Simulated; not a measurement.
# Au4I3Te, r2SCAN: a self-consistent calculation at fixed positions

Program: an electronic-structure code (development build), plane waves with its own PAW datasets. The cell is a crystal's, with a point defect. It was generated, and needn't be a real material.

## Input

Lengths are in Å, energies in eV and positions fractional. Keys for the starting density, mixing and convergence are left out.

```yaml
crystal:
  lattice:
    - [4.262885, -0.085609, -0.045678]
    - [-0.085609, 4.409909, -0.012869]
    - [-0.144176, -0.040618, 13.37775]
  atoms:
    - { symbol: Au, position: [0.98616, 0.007209, 0.008123] }
    - { symbol: Au, position: [0.461335, 0.036786, 0.492094] }
    - { symbol: Au, position: [0.477519, 0.494536, 0.995457] }
    - { symbol: Au, position: [0.045155, 0.498046, 0.507289] }
    - { symbol: I, position: [0.209807, 0.23384, 0.159402] }
    - { symbol: I, position: [0.254937, 0.258382, 0.647486] }
    - { symbol: I, position: [0.74572, 0.754276, 0.333762] }
    - { symbol: Te, position: [0.733781, 0.759558, 0.839378] }
kpoints:
  mp_grid: { grid: [4, 4, 2], shift: [0.5, 0.5, 0.0] }
magnetization:
  spin_polarized: false
scf:
  occupations: { method: fermi_dirac, width: 0.0274 }
  lower_state_search: "off"
hamiltonian:
  pseudopotentials: { kind: paw }
  xc: r2scan
basis:
  ecutwfc: 500
```

## Result

- Free energy: -82231.5452 eV per cell, -10278.9432 eV per atom (its zero depends on the PAW datasets)
- Energy extrapolated to zero smearing: -82231.5356 eV per cell
- Valence electrons: 143
- k-points at the start of the run: 16
- Spin: not polarised

Electrons near each atom are the smooth valence density's integral over a sphere (radii in Å: Au 1.40, I 1.40, Te 1.40). The spheres may overlap, only waves up to 11 Å⁻¹ are summed, and the values aren't ionic charges.

| Atom | Electrons |
|---|---|
| Au 1 | 17.94 |
| Au 2 | 17.88 |
| Au 3 | 17.78 |
| Au 4 | 17.99 |
| I 5 | 15.21 |
| I 6 | 15.33 |
| I 7 | 15.05 |
| Te 8 | 14.02 |

Long-wave Fourier components of the smooth valence density, as its integral over the cell times exp(-iG·r), in electrons:

| h k l | d, Å | Re | Im |
|---|---|---|---|
| 0 0 1 | 13.375 | -1.01 | -2.35 |
| 0 0 2 | 6.688 | 44.0 | -2.93 |
| 0 0 3 | 4.458 | 0.33 | 3.00 |
| 0 1 0 | 4.407 | 1.30 | -5.63 |
| 1 0 0 | 4.260 | 1.15 | -8.94 |
| 0 1 -1 | 4.194 | 1.35 | 6.95 |
| 0 1 1 | 4.178 | 1.95 | -0.78 |
| 1 0 -1 | 4.085 | 0.79 | 11.1 |
| 1 0 1 | 4.034 | 2.57 | 4.13 |
| 0 1 -2 | 3.691 | 40.5 | -7.53 |
| 0 1 2 | 3.669 | -42.7 | -5.96 |
| 1 0 -2 | 3.629 | 40.4 | -2.04 |
| 1 0 2 | 3.558 | -41.0 | -18.2 |
| 0 0 4 | 3.344 | 21.7 | -4.13 |

This state isn't known to be the ground state.
